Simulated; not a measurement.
# Sr2B4Ir3, r2SCAN: a self-consistent calculation at fixed positions

Program: an electronic-structure code (development build), plane waves with its own PAW datasets. The cell is a crystal's, with a point defect. It was generated, and needn't be a real material.

## Input

Lengths are in Å, energies in eV and positions fractional. Keys for the starting density, mixing and convergence are left out.

```yaml
crystal:
  lattice:
    - [0.13335, 4.787301, 3.060981]
    - [-0.074547, -4.82339, 3.11729]
    - [5.434239, 0.136572, -3.036825]
  atoms:
    - { symbol: Sr, position: [0.002432, 0.990619, 0.990671] }
    - { symbol: Sr, position: [0.750139, 0.25173, 0.499303] }
    - { symbol: B, position: [0.31973, 0.677646, 0.995838] }
    - { symbol: B, position: [0.669852, 0.301888, 0.990978] }
    - { symbol: B, position: [0.416045, 0.565533, 0.490163] }
    - { symbol: B, position: [0.075177, 0.913717, 0.497665] }
    - { symbol: Ir, position: [0.385656, 0.369914, 0.746541] }
    - { symbol: Ir, position: [0.625501, 0.638422, 0.262505] }
    - { symbol: Ir, position: [0.366445, 0.865141, 0.748736] }
kpoints:
  mp_grid: { grid: [4, 4, 4], shift: [0.0, 0.0, 0.0] }
magnetization:
  spin_polarized: false
scf:
  occupations: { method: fermi_dirac }
  lower_state_search: "off"
hamiltonian:
  pseudopotentials: { kind: paw }
  xc: r2scan
basis:
  ecutwfc: 500
```

## Result

- Free energy: -43584.9530 eV per cell, -4842.7726 eV per atom (its zero depends on the PAW datasets)
- Energy extrapolated to zero smearing: -43584.8945 eV per cell
- Valence electrons: 83
- k-points at the start of the run: 36
- Spin: not polarised

Electrons near each atom are the smooth valence density's integral over a sphere (radii in Å: Sr 1.40, B 1.15, Ir 1.40). The spheres may overlap, only waves up to 11 Å⁻¹ are summed, and the values aren't ionic charges.

| Atom | Electrons |
|---|---|
| Sr 1 | 8.04 |
| Sr 2 | 8.07 |
| B 3 | 2.70 |
| B 4 | 2.67 |
| B 5 | 2.83 |
| B 6 | 2.69 |
| Ir 7 | 16.20 |
| Ir 8 | 16.15 |
| Ir 9 | 16.27 |

Long-wave Fourier components of the smooth valence density, as its integral over the cell times exp(-iG·r), in electrons:

| h k l | d, Å | Re | Im |
|---|---|---|---|
| 0 0 1 | 5.459 | -1.65 | 14.8 |
| 1 -1 0 | 4.802 | 13.1 | -0.73 |
| 1 0 0 | 4.743 | -23.9 | -4.69 |
| 0 1 -1 | 4.726 | -3.92 | -4.39 |
| 0 1 0 | 4.700 | -4.05 | 6.08 |
| 1 0 -1 | 4.600 | -22.3 | 3.76 |
| 1 -1 1 | 3.686 | 8.12 | -11.8 |
| 1 -1 -1 | 3.530 | 3.62 | 10.9 |
| 1 1 -1 | 3.088 | 10.2 | -1.79 |
| 1 0 1 | 3.032 | 25.3 | -10.8 |
| 0 1 -2 | 2.996 | 11.5 | -10.5 |
| 0 1 1 | 2.976 | 11.8 | 9.56 |
| 1 0 -2 | 2.921 | 25.3 | 10.3 |
| 1 -2 1 | 2.784 | -14.7 | -0.09 |

This state isn't known to be the ground state.
